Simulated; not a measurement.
# CdCrF6, PBE with spin-orbit coupling: a self-consistent calculation at fixed positions

Program: an electronic-structure code (development build), plane waves with its own PAW datasets. The cell is strained, with displaced atoms. It was generated, and needn't be a real material.

## Input

Lengths are in Å, energies in eV and positions fractional. Keys for the starting density, mixing and convergence are left out.

```yaml
crystal:
  lattice:
    - [2.545203, 4.37757, 0.097316]
    - [-2.570858, 4.392382, -0.031811]
    - [0.126416, -2.888797, 4.716487]
  atoms:
    - { symbol: Cd, position: [0.470572, 0.500424, 0.462043] }
    - { symbol: Cr, position: [0.975334, 0.988759, 0.976599], spin: 3, spin_axis: [-0.03087, 0.85193, -0.52274] }
    - { symbol: F, position: [0.220344, 0.6329, 0.787545] }
    - { symbol: F, position: [0.928445, 0.226617, 0.771328] }
    - { symbol: F, position: [0.633386, 0.918283, 0.760597] }
    - { symbol: F, position: [0.777651, 0.374972, 0.21327] }
    - { symbol: F, position: [0.080888, 0.79624, 0.227566] }
    - { symbol: F, position: [0.378776, 0.085567, 0.232762] }
kpoints:
  mp_grid: { grid: [4, 4, 4], shift: [0.5, 0.5, 0.0] }
magnetization:
  noncollinear: true
  spin_orbit: true
scf:
  occupations: { method: fermi_dirac }
hamiltonian:
  pseudopotentials: { kind: paw_fr }
  xc: pbe
basis:
  ecutwfc: 420
```

## Result

- Free energy: -16486.9686 eV per cell, -2060.8711 eV per atom (its zero depends on the PAW datasets)
- Energy extrapolated to zero smearing: -16486.8841 eV per cell
- Valence electrons: 76
- k-points at the start of the run: 64
- Spin: spinor wavefunctions
- Total spin moment of the cell: about (1.9, 0.6, -0.4) μB

Electrons near each atom are the smooth valence density's integral over a sphere (radii in Å: Cd 1.40, Cr 1.40, F 0.96). The spheres may overlap, only waves up to 11 Å⁻¹ are summed, and the values aren't ionic charges. The spin moments are the program's own, under a smooth weight round each atom that overlaps its neighbours', so an atom can show some of a neighbour's spin and they needn't add up to the total.

| Atom | Electrons | Spin moment (x, y, z), μB |
|---|---|---|
| Cd 1 | 18.66 | 0.00, 0.00, 0.00 |
| Cr 2 | 15.26 | 1.64, 0.55, -0.34 |
| F 3 | 6.74 | 0.18, 0.06, -0.04 |
| F 4 | 6.67 | 0.11, 0.04, -0.02 |
| F 5 | 6.74 | 0.20, 0.07, -0.04 |
| F 6 | 6.72 | 0.13, 0.04, -0.03 |
| F 7 | 6.73 | 0.15, 0.05, -0.03 |
| F 8 | 6.70 | 0.04, 0.01, -0.01 |

Long-wave Fourier components of the smooth valence density, as its integral over the cell times exp(-iG·r), in electrons:

| h k l | d, Å | Re | Im |
|---|---|---|---|
| 0 0 1 | 4.733 | 0.95 | -2.31 |
| 1 0 0 | 4.268 | -0.32 | -1.24 |
| 0 1 0 | 4.185 | -0.17 | 0.60 |
| 1 1 -1 | 4.172 | 0.36 | 2.17 |
| 0 1 -1 | 3.819 | 27.3 | -3.90 |
| 1 1 0 | 3.756 | 28.0 | 4.67 |
| 1 0 -1 | 3.660 | 28.8 | -1.57 |
| 1 0 1 | 2.835 | 19.0 | 8.28 |
| 1 1 -2 | 2.739 | 20.7 | -4.25 |
| 0 1 1 | 2.723 | 17.5 | 4.30 |
| 1 -1 0 | 2.556 | 6.75 | 2.59 |
| 1 2 -1 | 2.544 | 4.79 | 2.40 |
| 2 1 -1 | 2.530 | 6.99 | 4.71 |
| 0 1 -2 | 2.431 | -5.37 | 4.11 |

This state isn't known to be the ground state.
